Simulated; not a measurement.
# PbGe4S8, r2SCAN: a self-consistent calculation at fixed positions

Program: an electronic-structure code (development build), plane waves with its own PAW datasets. The cell is a crystal's, with a point defect. It was generated, and needn't be a real material.

## Input

Lengths are in Å, energies in eV and positions fractional. Keys for the starting density, mixing and convergence are left out.

```yaml
crystal:
  lattice:
    - [4.34037, 6.897093, 0.004984]
    - [4.39141, -6.929767, -0.007217]
    - [6.405149, -0.028442, -5.036559]
  atoms:
    - { symbol: Pb, position: [0.976893, 0.992664, 0.005381] }
    - { symbol: Ge, position: [0.320534, 0.705606, 0.008174] }
    - { symbol: S, position: [0.858205, 0.718289, 0.517249] }
    - { symbol: S, position: [0.260701, 0.126432, 0.501081] }
    - { symbol: Ge, position: [0.614761, 0.191689, 0.315125] }
    - { symbol: Ge, position: [0.80884, 0.389305, 0.688718] }
    - { symbol: S, position: [0.709197, 0.208319, 0.055746] }
    - { symbol: Ge, position: [0.990688, 0.001487, 0.505171] }
    - { symbol: S, position: [0.156148, 0.299189, 0.146682] }
    - { symbol: S, position: [0.45509, 0.086131, 0.833858] }
    - { symbol: S, position: [0.93677, 0.564088, 0.139266] }
    - { symbol: S, position: [0.509643, 0.882784, 0.648299] }
    - { symbol: S, position: [0.149018, 0.501605, 0.362372] }
kpoints:
  mp_grid: { grid: [4, 4, 4], shift: [0.5, 0.0, 0.0] }
magnetization:
  spin_polarized: false
scf:
  occupations: { method: methfessel_paxton, width: 0.1984 }
  lower_state_search: "off"
hamiltonian:
  pseudopotentials: { kind: paw }
  xc: r2scan
basis:
  ecutwfc: 500
```

## Result

- Free energy: -36372.9783 eV per cell, -2797.9214 eV per atom (its zero depends on the PAW datasets)
- Energy extrapolated to zero smearing: -36372.9805 eV per cell
- Valence electrons: 118
- k-points at the start of the run: 32
- Spin: not polarised

Electrons near each atom are the smooth valence density's integral over a sphere (radii in Å: Pb 1.40, Ge 1.40, S 1.32). The spheres may overlap, only waves up to 11 Å⁻¹ are summed, and the values aren't ionic charges.

| Atom | Electrons |
|---|---|
| Pb 1 | 11.70 |
| Ge 2 | 14.25 |
| S 3 | 5.62 |
| S 4 | 5.67 |
| Ge 5 | 13.98 |
| Ge 6 | 13.45 |
| S 7 | 5.90 |
| Ge 8 | 13.97 |
| S 9 | 5.57 |
| S 10 | 5.60 |
| S 11 | 5.55 |
| S 12 | 5.77 |
| S 13 | 5.77 |

Long-wave Fourier components of the smooth valence density, as its integral over the cell times exp(-iG·r), in electrons:

| h k l | d, Å | Re | Im |
|---|---|---|---|
| 1 -1 0 | 6.913 | -16.3 | -5.07 |
| 0 1 1 | 6.899 | -12.3 | 11.7 |
| 1 0 1 | 6.855 | -11.5 | -14.6 |
| 0 0 1 | 5.035 | -0.99 | -4.56 |
| 0 1 0 | 5.032 | 15.0 | -11.8 |
| 1 0 0 | 5.021 | 14.6 | 7.00 |
| 1 -1 -1 | 4.073 | -13.3 | 12.5 |
| 1 -1 1 | 4.066 | -5.62 | 11.9 |
| 1 1 1 | 4.046 | 34.2 | 0.86 |
| 1 -2 -1 | 3.997 | 5.58 | 2.42 |
| 2 -1 1 | 3.971 | 9.36 | -0.42 |
| 1 1 2 | 3.963 | 6.27 | 2.85 |
| 1 -2 0 | 3.510 | 37.8 | -8.54 |
| 0 1 2 | 3.505 | 24.6 | 27.9 |

This state isn't known to be the ground state.
